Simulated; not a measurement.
# Tb2Pt2As2O2, PBE: a self-consistent calculation at fixed positions

Program: an electronic-structure code (development build), plane waves with its own PAW datasets. The cell is a known structure type with other elements put in, then strained and with its atoms displaced. It was generated, and needn't be a real material.

## Input

Lengths are in Å, energies in eV and positions fractional. Keys for the starting density, mixing and convergence are left out.

```yaml
crystal:
  lattice:
    - [4.123326, 0.134288, 0.017891]
    - [0.134288, 4.127002, -0.078616]
    - [0.035871, -0.157626, 7.992354]
  atoms:
    - { symbol: Tb, position: [0.195506, 0.232243, 0.1309] }
    - { symbol: Tb, position: [0.813745, 0.693714, 0.830478] }
    - { symbol: Pt, position: [0.732247, 0.25186, 0.495658] }
    - { symbol: Pt, position: [0.237852, 0.745082, 0.470426] }
    - { symbol: As, position: [0.246872, 0.272216, 0.665524] }
    - { symbol: As, position: [0.801251, 0.761066, 0.340529] }
    - { symbol: O, position: [0.794086, 0.264913, 0.993935] }
    - { symbol: O, position: [0.254767, 0.745529, 0.992943] }
kpoints:
  mp_grid: { grid: [5, 5, 3], shift: [0.5, 0.5, 0.5] }
magnetization:
  spin_polarized: false
scf:
  occupations: { method: fermi_dirac }
  lower_state_search: "off"
hamiltonian:
  pseudopotentials: { kind: paw }
  xc: pbe
basis:
  ecutwfc: 420
```

## Result

- Free energy: -55776.8911 eV per cell, -6972.1114 eV per atom (its zero depends on the PAW datasets)
- Energy extrapolated to zero smearing: -55776.1284 eV per cell
- Valence electrons: 116
- k-points at the start of the run: 38
- Spin: not polarised

Electrons near each atom are the smooth valence density's integral over a sphere (radii in Å: Tb 1.40, Pt 1.40, As 1.40, O 0.95). The spheres may overlap, only waves up to 11 Å⁻¹ are summed, and the values aren't ionic charges.

| Atom | Electrons |
|---|---|
| Tb 1 | 17.10 |
| Tb 2 | 16.93 |
| Pt 3 | 17.31 |
| Pt 4 | 17.47 |
| As 5 | 14.36 |
| As 6 | 14.99 |
| O 7 | 5.69 |
| O 8 | 5.62 |

Long-wave Fourier components of the smooth valence density, as its integral over the cell times exp(-iG·r), in electrons:

| h k l | d, Å | Re | Im |
|---|---|---|---|
| 0 0 1 | 7.988 | -15.7 | -0.30 |
| 0 1 0 | 4.118 | -5.44 | -0.67 |
| 1 0 0 | 4.117 | 15.1 | -1.18 |
| 0 0 2 | 3.994 | 17.0 | 4.72 |
| 0 1 -1 | 3.720 | -1.37 | 4.04 |
| 1 0 1 | 3.675 | 2.01 | -4.62 |
| 1 0 -1 | 3.643 | 8.33 | -1.42 |
| 0 1 1 | 3.603 | -0.48 | -10.1 |
| 1 1 0 | 3.011 | -11.0 | 1.11 |
| 0 1 -2 | 2.925 | 42.6 | -1.94 |
| 1 0 2 | 2.882 | -36.3 | -0.44 |
| 1 0 -2 | 2.851 | 29.4 | -6.19 |
| 1 1 -1 | 2.837 | -12.8 | -4.44 |
| 1 -1 0 | 2.821 | 8.59 | -6.66 |

This state isn't known to be the ground state.
